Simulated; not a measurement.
# Zr4Ni2, r2SCAN: a self-consistent calculation at fixed positions

Program: an electronic-structure code (development build), plane waves with its own PAW datasets. The cell is a crystal's, with a point defect. It was generated, and needn't be a real material.

## Input

Lengths are in Å, energies in eV and positions fractional. Keys for the starting density, mixing and convergence are left out.

```yaml
crystal:
  lattice:
    - [-0.043555, -0.01518, 5.391019]
    - [3.239714, -3.279992, 2.677976]
    - [3.298538, 3.295261, -2.731803]
  atoms:
    - { symbol: Zr, position: [0.662755, 0.500712, 0.839645] }
    - { symbol: Zr, position: [0.173405, 0.167302, 0.51064] }
    - { symbol: Ni, position: [0.34176, 0.497889, 0.189555] }
    - { symbol: Zr, position: [0.859617, 0.828149, 0.514162] }
    - { symbol: Zr, position: [0.246168, 0.990526, 0.999337] }
    - { symbol: Ni, position: [0.755727, 0.97772, 0.999932] }
kpoints:
  mp_grid: { grid: [4, 4, 4], shift: [0.5, 0.5, 0.0] }
magnetization:
  spin_polarized: false
scf:
  occupations: { method: fermi_dirac, width: 0.0302 }
  lower_state_search: "off"
hamiltonian:
  pseudopotentials: { kind: paw }
  xc: r2scan
basis:
  ecutwfc: 500
```

## Result

- Free energy: -28469.4171 eV per cell, -4744.9028 eV per atom (its zero depends on the PAW datasets)
- Energy extrapolated to zero smearing: -28469.4051 eV per cell
- Valence electrons: 84
- k-points at the start of the run: 32
- Spin: not polarised

Electrons near each atom are the smooth valence density's integral over a sphere (radii in Å: Zr 1.40, Ni 1.38). The spheres may overlap, only waves up to 11 Å⁻¹ are summed, and the values aren't ionic charges.

| Atom | Electrons |
|---|---|
| Zr 1 | 10.04 |
| Zr 2 | 10.06 |
| Ni 3 | 17.34 |
| Zr 4 | 10.12 |
| Zr 5 | 10.53 |
| Ni 6 | 17.84 |

Long-wave Fourier components of the smooth valence density, as its integral over the cell times exp(-iG·r), in electrons:

| h k l | d, Å | Re | Im |
|---|---|---|---|
| 0 0 1 | 4.641 | 17.9 | -6.06 |
| 0 1 0 | 4.620 | 8.30 | 2.70 |
| 1 0 -1 | 4.193 | 4.49 | 2.12 |
| 1 1 -1 | 4.176 | -6.11 | 12.5 |
| 1 0 0 | 4.153 | -3.08 | 0.31 |
| 1 1 0 | 4.126 | 4.14 | 14.2 |
| 0 1 -1 | 3.280 | 5.92 | -6.08 |
| 0 1 1 | 3.269 | 5.21 | 10.5 |
| 2 1 -1 | 2.695 | 10.0 | -1.51 |
| 1 0 -2 | 2.594 | 22.8 | 11.5 |
| 1 1 -2 | 2.593 | -22.6 | 3.84 |
| 1 -1 -1 | 2.581 | -16.8 | 14.0 |
| 1 -1 0 | 2.574 | 21.0 | 12.8 |
| 1 2 -1 | 2.569 | 16.9 | 1.53 |

This state isn't known to be the ground state.
